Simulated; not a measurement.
# MnNbF6, PBE: a self-consistent calculation at fixed positions

Program: an electronic-structure code (development build), plane waves with its own PAW datasets. The cell is strained, with displaced atoms. It was generated, and needn't be a real material.

## Input

Lengths are in Å, energies in eV and positions fractional. Keys for the starting density, mixing and convergence are left out.

```yaml
crystal:
  lattice:
    - [5.179041, -0.100583, -0.002788]
    - [-2.676628, 4.537041, 0.059441]
    - [0.055586, -2.931422, 4.696695]
  atoms:
    - { symbol: Mn, position: [0.486568, 0.998911, 0.508434] }
    - { symbol: Nb, position: [0.004095, 0.98868, 0.994446] }
    - { symbol: F, position: [0.366177, 0.495192, 0.244129] }
    - { symbol: F, position: [0.761714, 0.091795, 0.210941] }
    - { symbol: F, position: [0.170583, 0.944502, 0.268447] }
    - { symbol: F, position: [0.631271, 0.470385, 0.741194] }
    - { symbol: F, position: [0.243688, 0.89483, 0.73703] }
    - { symbol: F, position: [0.842242, 0.076513, 0.750441] }
kpoints:
  mp_grid: { grid: [4, 5, 4], shift: [0.0, 0.0, 0.0] }
magnetization:
  spin_polarized: false
scf:
  occupations: { method: fermi_dirac, width: 0.1439 }
  lower_state_search: "off"
hamiltonian:
  pseudopotentials: { kind: paw }
  xc: pbe
basis:
  ecutwfc: 420
```

## Result

- Free energy: -13303.7283 eV per cell, -1662.9660 eV per atom (its zero depends on the PAW datasets)
- Energy extrapolated to zero smearing: -13303.5323 eV per cell
- Valence electrons: 70
- k-points at the start of the run: 42
- Spin: not polarised

Electrons near each atom are the smooth valence density's integral over a sphere (radii in Å: Mn 1.40, Nb 1.40, F 0.96). The spheres may overlap, only waves up to 11 Å⁻¹ are summed, and the values aren't ionic charges.

| Atom | Electrons |
|---|---|
| Mn 1 | 15.08 |
| Nb 2 | 12.18 |
| F 3 | 6.72 |
| F 4 | 6.79 |
| F 5 | 6.78 |
| F 6 | 6.75 |
| F 7 | 6.81 |
| F 8 | 6.76 |

Long-wave Fourier components of the smooth valence density, as the integral over the cell of the density times exp(-iG·r), in electrons:

| h k l | d, Å | Re | Im |
|---|---|---|---|
| 0 0 1 | 4.734 | -2.97 | 1.19 |
| 1 -1 0 | 4.359 | -0.69 | -2.12 |
| 0 1 -1 | 4.244 | -1.84 | -1.43 |
| 1 0 0 | 4.226 | -4.58 | -1.57 |
| 0 1 0 | 3.835 | 28.6 | -0.98 |
| 1 -1 1 | 3.814 | 26.8 | 0.69 |
| 1 0 -1 | 3.725 | 26.6 | 3.08 |
| 1 -1 -1 | 2.820 | 8.98 | 4.69 |
| 1 0 1 | 2.782 | 9.47 | 2.40 |
| 0 1 -2 | 2.749 | 10.2 | 2.90 |
| 1 -2 1 | 2.633 | 0.57 | 0.65 |
| 2 -1 0 | 2.588 | 0.08 | 1.48 |
| 1 1 -1 | 2.546 | 6.10 | 1.68 |
| 0 1 1 | 2.428 | -4.44 | -0.31 |

This state isn't known to be the ground state. Spin polarisation was switched off, and a magnetic state may lie much lower.
